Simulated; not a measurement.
# GaMn3NOs2LuSi2, a composed functional: a self-consistent calculation at fixed positions

Program: an electronic-structure code (development build), plane waves with its own PAW datasets. The cell is a stack of two films. It was generated, and needn't be a real material.

## Input

Lengths are in Å, energies in eV and positions fractional. Keys for the starting density, mixing and convergence are left out.

```yaml
crystal:
  lattice:
    - [4.020826, -0.00524, -0.045416]
    - [-0.00524, 4.029445, -0.01051]
    - [-0.104632, -0.024214, 9.245444]
  atoms:
    - { symbol: Ga, position: [0.733237, 0.617869, 0.099236] }
    - { symbol: Mn, position: [0.233999, 0.612495, 0.301424] }
    - { symbol: Mn, position: [0.249144, 0.12449, 0.102206] }
    - { symbol: Mn, position: [0.732104, 0.115269, 0.299234] }
    - { symbol: "N", position: [0.245823, 0.114786, 0.297615] }
    - { symbol: Os, position: [0.444088, 0.252873, 0.50573] }
    - { symbol: Os, position: [0.926663, 0.755456, 0.507715] }
    - { symbol: Lu, position: [0.939916, 0.266045, 0.780476] }
    - { symbol: Si, position: [0.422894, 0.757245, 0.916366] }
    - { symbol: Si, position: [0.436322, 0.75134, 0.638843] }
kpoints:
  mp_grid: { grid: [5, 5, 2], shift: [0.0, 0.5, 0.0] }
magnetization:
  spin_polarized: false
scf:
  occupations: { method: methfessel_paxton, width: 0.2632 }
  lower_state_search: "off"
hamiltonian:
  pseudopotentials: { kind: paw }
  xc: { exchange: { b88: 0.31, slater: 0.69 }, correlation: pbe }
basis:
  ecutwfc: 420
```

## Result

- Free energy: -53651.9991 eV per cell, -5365.1999 eV per atom (its zero depends on the PAW datasets)
- Energy extrapolated to zero smearing: -53651.9961 eV per cell
- Valence electrons: 128
- k-points at the start of the run: 26
- Spin: not polarised

Electrons near each atom are the smooth valence density's integral over a sphere (radii in Å: Ga 1.40, Mn 1.40, N 1.02, Os 1.40, Lu 1.40, Si 1.40). The spheres may overlap, only waves up to 11 Å⁻¹ are summed, and the values aren't ionic charges.

| Atom | Electrons |
|---|---|
| Ga 1 | 12.22 |
| Mn 2 | 15.09 |
| Mn 3 | 14.88 |
| Mn 4 | 15.15 |
| N 5 | 5.08 |
| Os 6 | 15.20 |
| Os 7 | 15.07 |
| Lu 8 | 22.78 |
| Si 9 | 3.50 |
| Si 10 | 4.20 |

Long-wave Fourier components of the smooth valence density, as its integral over the cell times exp(-iG·r), in electrons:

| h k l | d, Å | Re | Im |
|---|---|---|---|
| 0 0 1 | 9.244 | -13.4 | -18.6 |
| 0 0 2 | 4.622 | -10.5 | 0.09 |
| 0 1 0 | 4.029 | 1.96 | -20.0 |
| 1 0 0 | 4.020 | 13.3 | 1.17 |
| 1 0 -1 | 3.717 | 13.5 | -16.2 |
| 0 1 -1 | 3.701 | -13.4 | 1.43 |
| 0 1 1 | 3.687 | 12.3 | -8.62 |
| 1 0 1 | 3.656 | -7.99 | 16.1 |
| 0 0 3 | 3.081 | -13.5 | -14.8 |
| 1 0 -2 | 3.068 | -14.4 | -9.57 |
| 0 1 -2 | 3.045 | -7.00 | 18.5 |
| 0 1 2 | 3.029 | 6.35 | 17.9 |
| 1 0 2 | 3.000 | -17.3 | 4.16 |
| 1 -1 0 | 2.850 | -0.25 | -0.71 |

This state isn't known to be the ground state.
